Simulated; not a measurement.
# B4Ru6Er2, PBE: a self-consistent calculation at fixed positions

Program: an electronic-structure code (development build), plane waves with its own PAW datasets. The cell is strained, with displaced atoms. It was generated, and needn't be a real material.

## Input

Lengths are in Å, energies in eV and positions fractional. Keys for the starting density, mixing and convergence are left out.

```yaml
crystal:
  lattice:
    - [2.699962, 4.874853, 0.04589]
    - [-2.836291, 4.953563, 0.039091]
    - [0.007503, 0.054152, 6.285127]
  atoms:
    - { symbol: B, position: [0.383319, 0.259847, 0.020684] }
    - { symbol: B, position: [0.303123, 0.355861, 0.521481] }
    - { symbol: B, position: [0.615181, 0.721722, 0.974205] }
    - { symbol: B, position: [0.684789, 0.639266, 0.527137] }
    - { symbol: Ru, position: [0.475356, 0.521377, 0.256428] }
    - { symbol: Ru, position: [0.512911, 0.446008, 0.763266] }
    - { symbol: Ru, position: [0.505085, 0.935136, 0.265774] }
    - { symbol: Ru, position: [0.480251, 0.999514, 0.752392] }
    - { symbol: Ru, position: [0.027798, 0.493898, 0.25181] }
    - { symbol: Ru, position: [0.958632, 0.523846, 0.726347] }
    - { symbol: Er, position: [0.959473, 0.003222, 0.997256] }
    - { symbol: Er, position: [0.044773, 0.975201, 0.502166] }
kpoints:
  mp_grid: { grid: [4, 4, 3], shift: [0.0, 0.5, 0.0] }
magnetization:
  spin_polarized: false
scf:
  occupations: { method: fermi_dirac }
  lower_state_search: "off"
hamiltonian:
  pseudopotentials: { kind: paw }
  xc: pbe
basis:
  ecutwfc: 420
```

## Result

- Free energy: -60069.7143 eV per cell, -5005.8095 eV per atom (its zero depends on the PAW datasets)
- Energy extrapolated to zero smearing: -60069.0691 eV per cell
- Valence electrons: 152
- k-points at the start of the run: 24
- Spin: not polarised

Electrons near each atom are the smooth valence density's integral over a sphere (radii in Å: B 1.15, Ru 1.40, Er 1.40). The spheres may overlap, only waves up to 11 Å⁻¹ are summed, and the values aren't ionic charges.

| Atom | Electrons |
|---|---|
| B 1 | 2.91 |
| B 2 | 3.05 |
| B 3 | 3.10 |
| B 4 | 3.38 |
| Ru 5 | 15.26 |
| Ru 6 | 15.32 |
| Ru 7 | 15.45 |
| Ru 8 | 15.60 |
| Ru 9 | 15.25 |
| Ru 10 | 15.64 |
| Er 11 | 20.03 |
| Er 12 | 20.07 |

Long-wave Fourier components of the smooth valence density, as its integral over the cell times exp(-iG·r), in electrons:

| h k l | d, Å | Re | Im |
|---|---|---|---|
| 0 0 1 | 6.284 | -2.84 | 1.35 |
| 1 1 0 | 4.912 | 5.89 | -0.82 |
| 0 1 0 | 4.881 | 6.89 | 6.49 |
| 1 0 0 | 4.765 | 4.00 | -1.60 |
| 1 1 1 | 3.903 | 0.46 | 5.93 |
| 0 1 1 | 3.866 | 9.90 | -2.07 |
| 0 1 -1 | 3.844 | -4.57 | -6.00 |
| 1 1 -1 | 3.838 | 4.77 | 7.63 |
| 1 0 1 | 3.817 | -9.03 | 8.37 |
| 1 0 -1 | 3.777 | 3.69 | 8.60 |
| 0 0 2 | 3.142 | -23.9 | 1.34 |
| 1 2 0 | 2.854 | 18.2 | -9.36 |
| 2 1 0 | 2.784 | 11.9 | 2.89 |
| 1 -1 0 | 2.767 | 12.3 | -2.11 |

This state isn't known to be the ground state.
